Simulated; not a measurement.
# CaSnO3, r2SCAN: a self-consistent calculation at fixed positions

Program: an electronic-structure code (development build), plane waves with its own PAW datasets. The cell is a known structure type with other elements put in, at an estimated volume. It was generated, and needn't be a real material.

## Input

Lengths are in Å, energies in eV and positions fractional. Keys for the starting density, mixing and convergence are left out.

```yaml
crystal:
  lattice:
    - [3.889583, 0.0, 0.0]
    - [0.0, 3.889583, 0.0]
    - [0.0, 0.0, 3.889583]
  atoms:
    - { symbol: Ca, position: [0.0, 0.0, 0.0] }
    - { symbol: Sn, position: [0.5, 0.5, 0.5] }
    - { symbol: O, position: [0.0, 0.5, 0.5] }
    - { symbol: O, position: [0.5, 0.0, 0.5] }
    - { symbol: O, position: [0.5, 0.5, 0.0] }
kpoints:
  mp_grid: { grid: [5, 5, 5], shift: [0.0, 0.0, 0.0] }
magnetization:
  spin_polarized: false
scf:
  occupations: { method: gaussian, width: 0.0111 }
  lower_state_search: "off"
hamiltonian:
  pseudopotentials: { kind: paw }
  xc: r2scan
basis:
  ecutwfc: 500
```

## Result

- Free energy: -9569.5472 eV per cell, -1913.9094 eV per atom (its zero depends on the PAW datasets)
- Energy extrapolated to zero smearing: -9569.5472 eV per cell
- Valence electrons: 42
- k-points at the start of the run: 10
- Spin: not polarised

Electrons near each atom are the smooth valence density's integral over a sphere (radii in Å: Ca 1.40, Sn 1.40, O 0.95). The spheres may overlap, only waves up to 11 Å⁻¹ are summed, and the values aren't ionic charges.

| Atom | Electrons |
|---|---|
| Ca 1 | 8.33 |
| Sn 2 | 13.55 |
| O 3 | 5.88 |
| O 4 | 5.88 |
| O 5 | 5.88 |

Long-wave Fourier components of the smooth valence density, as the integral over the cell of the density times exp(-iG·r), in electrons:

| h k l | d, Å | Re | Im |
|---|---|---|---|
| 0 0 1 | 3.890 | -8.14 | 0.00 |
| 0 1 0 | 3.890 | -8.14 | 0.00 |
| 1 0 0 | 3.890 | -8.14 | 0.00 |
| 0 1 1 | 2.750 | 8.33 | 0.00 |
| 0 1 -1 | 2.750 | 8.33 | 0.00 |
| 1 0 1 | 2.750 | 8.33 | 0.00 |
| 1 0 -1 | 2.750 | 8.33 | 0.00 |
| 1 1 0 | 2.750 | 8.33 | 0.00 |
| 1 -1 0 | 2.750 | 8.33 | 0.00 |
| 1 1 1 | 2.246 | 8.73 | 0.00 |
| 1 1 -1 | 2.246 | 8.73 | 0.00 |
| 1 -1 1 | 2.246 | 8.73 | 0.00 |
| 1 -1 -1 | 2.246 | 8.73 | 0.00 |
| 0 0 2 | 1.945 | 17.5 | 0.00 |

This state isn't known to be the ground state.
